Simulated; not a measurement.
# BaTiO3, a composed functional: a self-consistent calculation at fixed positions

Program: an electronic-structure code (development build), plane waves with its own PAW datasets. The cell matches entry 9014756 of the Crystallography Open Database, at 1.001 times its volume per atom.

## Input

Lengths are in Å, energies in eV and positions fractional. Keys for the starting density, mixing and convergence are left out.

```yaml
crystal:
  lattice:
    - [4.00541023, 0.0, 0.0]
    - [0.01034338, 4.00540023, 0.0]
    - [0.01034338, 0.01032338, 4.00538022]
  atoms:
    - { symbol: Ba, position: [0.0, 0.0, 0.0] }
    - { symbol: Ti, position: [0.486, 0.486, 0.486], spin: 1.0 }
    - { symbol: O, position: [0.5084, 0.5084, 0.0185] }
    - { symbol: O, position: [0.0185, 0.5084, 0.5084] }
    - { symbol: O, position: [0.5084, 0.0185, 0.5084] }
kpoints:
  mp_grid: { grid: [3, 3, 3], shift: [0, 0, 0] }
magnetization:
  spin_polarized: true
scf:
  occupations: { method: fermi_dirac, width: 0.0183 }
hamiltonian:
  pseudopotentials: { kind: paw }
  xc:
    exchange: pbe
    correlation: pbe
    exx: { coeff: 0.329, omega: 0.279 }
basis:
  ecutwfc: 420
```

## Result

The hybrid ran on the mesh above. Its free energy and density were then corrected to a 5×5×5 mesh, by adding the change that a PBE run showed between the two meshes.

- Free energy: -10164.7394 eV per cell, -2032.9479 eV per atom (its zero depends on the PAW datasets)
- Valence electrons: 40
- k-points at the start of the run: 6
- Spin: collinear, with every site's spin moment under 0.01 μB

Electrons near each atom are the smooth valence density's integral over a sphere (radii in Å: Ba 1.40, Ti 1.40, O 0.95). The spheres may overlap, only waves up to 11 Å⁻¹ are summed, and the values aren't ionic charges.

| Atom | Electrons |
|---|---|
| Ba 1 | 7.43 |
| Ti 2 | 11.81 |
| O 3 | 5.77 |
| O 4 | 5.77 |
| O 5 | 5.77 |

Long-wave Fourier components of the smooth valence density, as its integral over the cell times exp(-iG·r), in electrons:

| h k l | d, Å | Re | Im |
|---|---|---|---|
| 0 1 0 | 4.005 | -8.47 | -0.83 |
| 1 0 0 | 4.005 | -8.47 | -0.83 |
| 0 0 1 | 4.005 | -8.47 | -0.83 |
| 1 1 0 | 2.836 | 5.43 | 2.25 |
| 0 1 1 | 2.836 | 5.43 | 2.25 |
| 1 0 1 | 2.836 | 5.43 | 2.25 |
| 0 1 -1 | 2.829 | 5.42 | 0.00 |
| 1 0 -1 | 2.829 | 5.42 | 0.00 |
| 1 -1 0 | 2.829 | 5.42 | 0.00 |
| 1 1 1 | 2.318 | 7.14 | -3.96 |
| 1 1 -1 | 2.311 | 7.15 | -1.32 |
| 1 -1 1 | 2.311 | 7.15 | -1.32 |
| 1 -1 -1 | 2.311 | 7.15 | 1.32 |
| 0 2 0 | 2.003 | 14.6 | -0.55 |

This state isn't known to be the ground state.
